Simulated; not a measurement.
# Cl, PBE: a self-consistent calculation at fixed positions

Program: an electronic-structure code (development build), plane waves with its own PAW datasets. The system is an isolated atom, molecule or cluster in a periodic box.

## Input

Lengths are in Å, energies in eV and positions fractional. Keys for the starting density, mixing and convergence are left out.

```yaml
crystal:
  lattice:
    - [6.288339, 0.0, 0.0]
    - [0.0, 6.968879, 0.0]
    - [0.0, 0.0, 6.65145]
  atoms:
    - { symbol: Cl, position: [0.239365, 0.241492, 0.067957] }
kpoints:
  mp_grid: { grid: [1, 1, 1], shift: [0.0, 0.0, 0.0] }
magnetization:
  spin_polarized: false
scf:
  occupations: { method: fermi_dirac }
  lower_state_search: "off"
hamiltonian:
  pseudopotentials: { kind: paw }
  xc: pbe
basis:
  ecutwfc: 420
```

## Result

- Free energy: -1077.9376 eV per cell, -1077.9376 eV per atom (its zero depends on the PAW datasets)
- Energy extrapolated to zero smearing: -1077.8025 eV per cell
- Valence electrons: 7
- k-points at the start of the run: 1
- Spin: not polarised

Electrons near each atom are the smooth valence density's integral over a sphere (radii in Å: Cl 1.28). The spheres may overlap, only waves up to 11 Å⁻¹ are summed, and the values aren't ionic charges.

| Atom | Electrons |
|---|---|
| Cl 1 | 5.82 |

Long-wave Fourier components of the smooth valence density, as its integral over the cell times exp(-iG·r), in electrons:

| h k l | d, Å | Re | Im |
|---|---|---|---|
| 0 1 0 | 6.969 | 0.33 | -6.08 |
| 0 0 1 | 6.651 | 5.47 | -2.49 |
| 1 0 0 | 6.288 | 0.39 | -5.89 |
| 0 1 1 | 4.812 | -1.91 | -4.88 |
| 0 1 -1 | 4.812 | 2.42 | -4.65 |
| 1 1 0 | 4.669 | -5.12 | -0.62 |
| 1 -1 0 | 4.669 | 5.16 | 0.07 |
| 1 0 1 | 4.569 | -1.79 | -4.76 |
| 1 0 -1 | 4.569 | 2.41 | -4.48 |
| 1 1 1 | 3.821 | -4.24 | 1.34 |
| 1 1 -1 | 3.821 | -3.80 | -2.32 |
| 1 -1 1 | 3.821 | 4.08 | -1.79 |
| 1 -1 -1 | 3.821 | 4.03 | 1.90 |
| 0 2 0 | 3.484 | -4.04 | -0.43 |

This state isn't known to be the ground state.
